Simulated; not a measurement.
# Co2Rh4O8, PBE: a self-consistent calculation at fixed positions

Program: an electronic-structure code (development build), plane waves with its own PAW datasets. The cell is a known structure type with other elements put in, at an estimated volume. It was generated, and needn't be a real material.

## Input

Lengths are in Å, energies in eV and positions fractional. Keys for the starting density, mixing and convergence are left out.

```yaml
crystal:
  lattice:
    - [0.0, 4.05344618, 4.05344618]
    - [4.05344618, 0.0, 4.05344618]
    - [4.05344618, 4.05344618, 0.0]
  atoms:
    - { symbol: Co, position: [0.0, 0.0, 0.0] }
    - { symbol: Co, position: [0.25, 0.25, 0.25] }
    - { symbol: Rh, position: [0.625, 0.625, 0.625] }
    - { symbol: Rh, position: [0.125, 0.625, 0.625] }
    - { symbol: Rh, position: [0.625, 0.625, 0.125] }
    - { symbol: Rh, position: [0.625, 0.125, 0.625] }
    - { symbol: O, position: [0.3912, 0.3912, 0.3912] }
    - { symbol: O, position: [0.4236, 0.8588, 0.8588] }
    - { symbol: O, position: [0.3912, 0.3912, 0.8264] }
    - { symbol: O, position: [0.8588, 0.4236, 0.8588] }
    - { symbol: O, position: [0.8264, 0.3912, 0.3912] }
    - { symbol: O, position: [0.8588, 0.8588, 0.8588] }
    - { symbol: O, position: [0.3912, 0.8264, 0.3912] }
    - { symbol: O, position: [0.8588, 0.8588, 0.4236] }
kpoints:
  mp_grid: { grid: [4, 4, 4], shift: [0.0, 0.0, 0.0] }
magnetization:
  spin_polarized: true
scf:
  occupations: { method: fermi_dirac }
hamiltonian:
  pseudopotentials: { kind: paw }
  xc: pbe
basis:
  ecutwfc: 420
```

## Result

- Free energy: -40388.2053 eV per cell, -2884.8718 eV per atom (its zero depends on the PAW datasets)
- Energy extrapolated to zero smearing: -40388.1902 eV per cell
- Valence electrons: 150
- k-points at the start of the run: 36 (the crystal's symmetry wasn't imposed)
- Spin: collinear
- Total spin moment of the cell: about 0.0 μB

Electrons near each atom are the smooth valence density's integral over a sphere (radii in Å: Co 1.39, Rh 1.40, O 0.95). The spheres may overlap, only waves up to 11 Å⁻¹ are summed, and the values aren't ionic charges. The spin moments are the program's own, from other spheres that don't overlap.

| Atom | Electrons | Spin moment, μB |
|---|---|---|
| Co 1 | 16.77 | -2.09 |
| Co 2 | 16.77 | 2.09 |
| Rh 3 | 17.87 | 0.00 |
| Rh 4 | 17.87 | 0.00 |
| Rh 5 | 17.87 | 0.00 |
| Rh 6 | 17.87 | 0.00 |
| O 7 | 5.91 | 0.05 |
| O 8 | 5.91 | -0.05 |
| O 9 | 5.91 | 0.05 |
| O 10 | 5.91 | -0.05 |
| O 11 | 5.91 | 0.05 |
| O 12 | 5.91 | -0.05 |
| O 13 | 5.91 | 0.05 |
| O 14 | 5.91 | -0.05 |

Long-wave Fourier components of the smooth valence density, as its integral over the cell times exp(-iG·r), in electrons:

| h k l | d, Å | Re | Im |
|---|---|---|---|
| 0 0 1 | 4.681 | -9.27 | 9.27 |
| 0 1 0 | 4.681 | -9.27 | 9.27 |
| 1 0 0 | 4.681 | -9.27 | 9.27 |
| 1 1 1 | 4.681 | -9.27 | -9.27 |
| 0 1 -1 | 2.866 | 25.8 | 0.00 |
| 1 0 -1 | 2.866 | 25.8 | 0.00 |
| 1 1 2 | 2.866 | 25.8 | 0.00 |
| 1 2 1 | 2.866 | 25.8 | 0.00 |
| 1 -1 0 | 2.866 | 25.8 | 0.00 |
| 2 1 1 | 2.866 | 25.8 | 0.00 |
| 0 1 2 | 2.444 | 22.5 | 22.5 |
| 0 2 1 | 2.444 | 22.5 | 22.5 |
| 1 0 2 | 2.444 | 22.5 | 22.5 |
| 1 1 -1 | 2.444 | 22.5 | -22.5 |

This state isn't known to be the ground state.
